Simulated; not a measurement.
# Se2Co2, PBE: a self-consistent calculation at fixed positions

Program: an electronic-structure code (development build), plane waves with its own PAW datasets. The cell is a crystal's, with a point defect. It was generated, and needn't be a real material.

## Input

Lengths are in Å, energies in eV and positions fractional. Keys for the starting density, mixing and convergence are left out.

```yaml
crystal:
  lattice:
    - [-0.014794, 3.7789, 0.004556]
    - [3.77746, -0.014794, -0.00991]
    - [1.898715, 1.874063, -6.624116]
  atoms:
    - { symbol: Se, position: [0.385172, 0.325878, 0.298431] }
    - { symbol: Se, position: [0.679345, 0.676905, 0.679843] }
    - { symbol: Co, position: [0.76296, 0.281586, 0.497623] }
    - { symbol: Co, position: [0.306141, 0.738885, 0.496303] }
kpoints:
  mp_grid: { grid: [5, 5, 3], shift: [0.5, 0.5, 0.5] }
magnetization:
  spin_polarized: false
scf:
  occupations: { method: cold, width: 0.0477 }
  lower_state_search: "off"
hamiltonian:
  pseudopotentials: { kind: paw }
  xc: pbe
basis:
  ecutwfc: 420
```

## Result

- Free energy: -21191.0810 eV per cell, -5297.7703 eV per atom (its zero depends on the PAW datasets)
- Energy extrapolated to zero smearing: -21191.0807 eV per cell
- Valence electrons: 66
- k-points at the start of the run: 38
- Spin: not polarised

Electrons near each atom are the smooth valence density's integral over a sphere (radii in Å: Se 1.40, Co 1.39). The spheres may overlap, only waves up to 11 Å⁻¹ are summed, and the values aren't ionic charges.

| Atom | Electrons |
|---|---|
| Se 1 | 15.28 |
| Se 2 | 15.48 |
| Co 3 | 17.23 |
| Co 4 | 17.26 |

Long-wave Fourier components of the smooth valence density, as the integral over the cell of the density times exp(-iG·r), in electrons:

| h k l | d, Å | Re | Im |
|---|---|---|---|
| 0 0 1 | 6.621 | -42.2 | -1.33 |
| 0 1 1 | 3.638 | -12.3 | -1.13 |
| 1 0 0 | 3.636 | -17.9 | 3.74 |
| 1 0 1 | 3.631 | -8.96 | 0.98 |
| 0 1 0 | 3.627 | -14.5 | 0.34 |
| 0 0 2 | 3.311 | 9.64 | -1.29 |
| 0 1 2 | 2.877 | 16.1 | 2.62 |
| 1 0 -1 | 2.874 | 22.9 | -6.24 |
| 1 0 2 | 2.867 | 17.5 | -0.80 |
| 0 1 -1 | 2.863 | 24.0 | -1.88 |
| 1 -1 0 | 2.682 | -3.16 | -0.34 |
| 1 1 1 | 2.661 | -3.08 | 3.30 |
| 1 -1 -1 | 2.490 | 17.9 | -2.77 |
| 1 -1 1 | 2.481 | 11.7 | -1.65 |

This state isn't known to be the ground state. Spin polarisation was switched off, and a magnetic state may lie much lower.
